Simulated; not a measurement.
# TaP3, r2SCAN with spin-orbit coupling: a self-consistent calculation at fixed positions

Program: an electronic-structure code (development build), plane waves with its own PAW datasets. The cell is a known structure type with other elements put in, at an estimated volume. It was generated, and needn't be a real material.

## Input

Lengths are in Å, energies in eV and positions fractional. Keys for the starting density, mixing and convergence are left out.

```yaml
crystal:
  lattice:
    - [4.413511, 0.0, 0.0]
    - [0.0, 4.413511, 0.0]
    - [0.0, 0.0, 4.413511]
  atoms:
    - { symbol: Ta, position: [0.0, 0.0, 0.0] }
    - { symbol: P, position: [0.5, 0.0, 0.0] }
    - { symbol: P, position: [0.0, 0.5, 0.0] }
    - { symbol: P, position: [0.0, 0.0, 0.5] }
kpoints:
  mp_grid: { grid: [4, 4, 4], shift: [0.5, 0.5, 0.5] }
magnetization:
  noncollinear: true
  spin_orbit: true
scf:
  occupations: { method: fermi_dirac }
hamiltonian:
  pseudopotentials: { kind: paw_fr }
  xc: r2scan
basis:
  ecutwfc: 500
```

## Result

- Free energy: -12193.2430 eV per cell, -3048.3108 eV per atom (its zero depends on the PAW datasets)
- Energy extrapolated to zero smearing: -12193.1604 eV per cell
- Valence electrons: 28
- k-points at the start of the run: 4
- Spin: spinor wavefunctions, with every site's spin moment under 0.01 μB

Electrons near each atom are the smooth valence density's integral over a sphere (radii in Å: Ta 1.40, P 1.39). The spheres may overlap, only waves up to 11 Å⁻¹ are summed, and the values aren't ionic charges.

| Atom | Electrons |
|---|---|
| Ta 1 | 12.67 |
| P 2 | 4.82 |
| P 3 | 4.82 |
| P 4 | 4.82 |

Long-wave Fourier components of the smooth valence density, as its integral over the cell times exp(-iG·r), in electrons:

| h k l | d, Å | Re | Im |
|---|---|---|---|
| 0 0 1 | 4.413 | 12.5 | 0.00 |
| 0 1 0 | 4.413 | 12.5 | 0.00 |
| 1 0 0 | 4.413 | 12.5 | 0.00 |
| 0 1 1 | 3.121 | 5.20 | 0.00 |
| 0 1 -1 | 3.121 | 5.20 | 0.00 |
| 1 0 1 | 3.121 | 5.20 | 0.00 |
| 1 0 -1 | 3.121 | 5.20 | 0.00 |
| 1 1 0 | 3.121 | 5.20 | 0.00 |
| 1 -1 0 | 3.121 | 5.20 | 0.00 |
| 1 1 1 | 2.548 | 2.04 | 0.00 |
| 1 1 -1 | 2.548 | 2.04 | 0.00 |
| 1 -1 1 | 2.548 | 2.04 | 0.00 |
| 1 -1 -1 | 2.548 | 2.04 | 0.00 |
| 0 0 2 | 2.207 | 5.99 | 0.00 |

A later search on this cell and these settings reached a lower state, so the state above isn't the ground state.
